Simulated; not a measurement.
# Mn4In2O8, PBE: a self-consistent calculation at fixed positions

Program: an electronic-structure code (development build), plane waves with its own PAW datasets. The cell is a known structure type with other elements put in, then strained and with its atoms displaced. It was generated, and needn't be a real material.

## Input

Lengths are in Å, energies in eV and positions fractional. Keys for the starting density, mixing and convergence are left out.

```yaml
crystal:
  lattice:
    - [5.258897, 0.285339, -0.047557]
    - [0.502895, 9.282513, 0.099632]
    - [-0.026698, 0.031735, 2.997468]
  atoms:
    - { symbol: Mn, position: [0.072042, 0.317662, 0.527957] }
    - { symbol: Mn, position: [0.912237, 0.697151, 0.488486] }
    - { symbol: Mn, position: [0.549924, 0.173202, 0.490064] }
    - { symbol: Mn, position: [0.439027, 0.814959, 0.474188] }
    - { symbol: In, position: [0.990096, 0.022912, 0.98891] }
    - { symbol: In, position: [0.48039, 0.498866, 0.015351] }
    - { symbol: O, position: [0.214529, 0.046133, 0.508523] }
    - { symbol: O, position: [0.783978, 0.952075, 0.490998] }
    - { symbol: O, position: [0.748428, 0.445011, 0.501186] }
    - { symbol: O, position: [0.255928, 0.539377, 0.501826] }
    - { symbol: O, position: [0.384607, 0.32382, 0.995349] }
    - { symbol: O, position: [0.634937, 0.708505, 0.988282] }
    - { symbol: O, position: [0.854749, 0.198223, 0.001061] }
    - { symbol: O, position: [0.137104, 0.807661, 0.029425] }
kpoints:
  mp_grid: { grid: [4, 2, 6], shift: [0.5, 0.5, 0.0] }
magnetization:
  spin_polarized: false
scf:
  occupations: { method: fermi_dirac }
  lower_state_search: "off"
hamiltonian:
  pseudopotentials: { kind: paw }
  xc: pbe
basis:
  ecutwfc: 420
```

## Result

- Free energy: -31313.7431 eV per cell, -2236.6959 eV per atom (its zero depends on the PAW datasets)
- Energy extrapolated to zero smearing: -31313.3815 eV per cell
- Valence electrons: 134
- k-points at the start of the run: 24
- Spin: not polarised

Electrons near each atom are the smooth valence density's integral over a sphere (radii in Å: Mn 1.40, In 1.40, O 0.95). The spheres may overlap, only waves up to 11 Å⁻¹ are summed, and the values aren't ionic charges.

| Atom | Electrons |
|---|---|
| Mn 1 | 14.38 |
| Mn 2 | 14.34 |
| Mn 3 | 14.29 |
| Mn 4 | 14.52 |
| In 5 | 13.37 |
| In 6 | 12.97 |
| O 7 | 5.78 |
| O 8 | 5.72 |
| O 9 | 5.69 |
| O 10 | 5.80 |
| O 11 | 5.80 |
| O 12 | 5.69 |
| O 13 | 5.84 |
| O 14 | 5.64 |

Long-wave Fourier components of the smooth valence density, as its integral over the cell times exp(-iG·r), in electrons:

| h k l | d, Å | Re | Im |
|---|---|---|---|
| 0 1 0 | 9.240 | 1.46 | -1.02 |
| 1 0 0 | 5.235 | -0.25 | 0.32 |
| 1 1 0 | 4.783 | 6.45 | 1.17 |
| 0 2 0 | 4.620 | -12.5 | 0.74 |
| 1 -1 0 | 4.357 | 11.0 | 3.73 |
| 1 2 0 | 3.667 | 12.5 | -3.80 |
| 1 -2 0 | 3.291 | -10.8 | -2.48 |
| 0 3 0 | 3.080 | -2.20 | -11.0 |
| 0 0 1 | 2.997 | -26.0 | -1.79 |
| 0 1 1 | 2.870 | 2.55 | -2.05 |
| 0 1 -1 | 2.832 | -5.36 | -0.53 |
| 1 3 0 | 2.790 | 40.6 | 0.95 |
| 1 0 -1 | 2.623 | -1.20 | -3.33 |
| 2 0 0 | 2.618 | 20.6 | 4.58 |

This state isn't known to be the ground state.
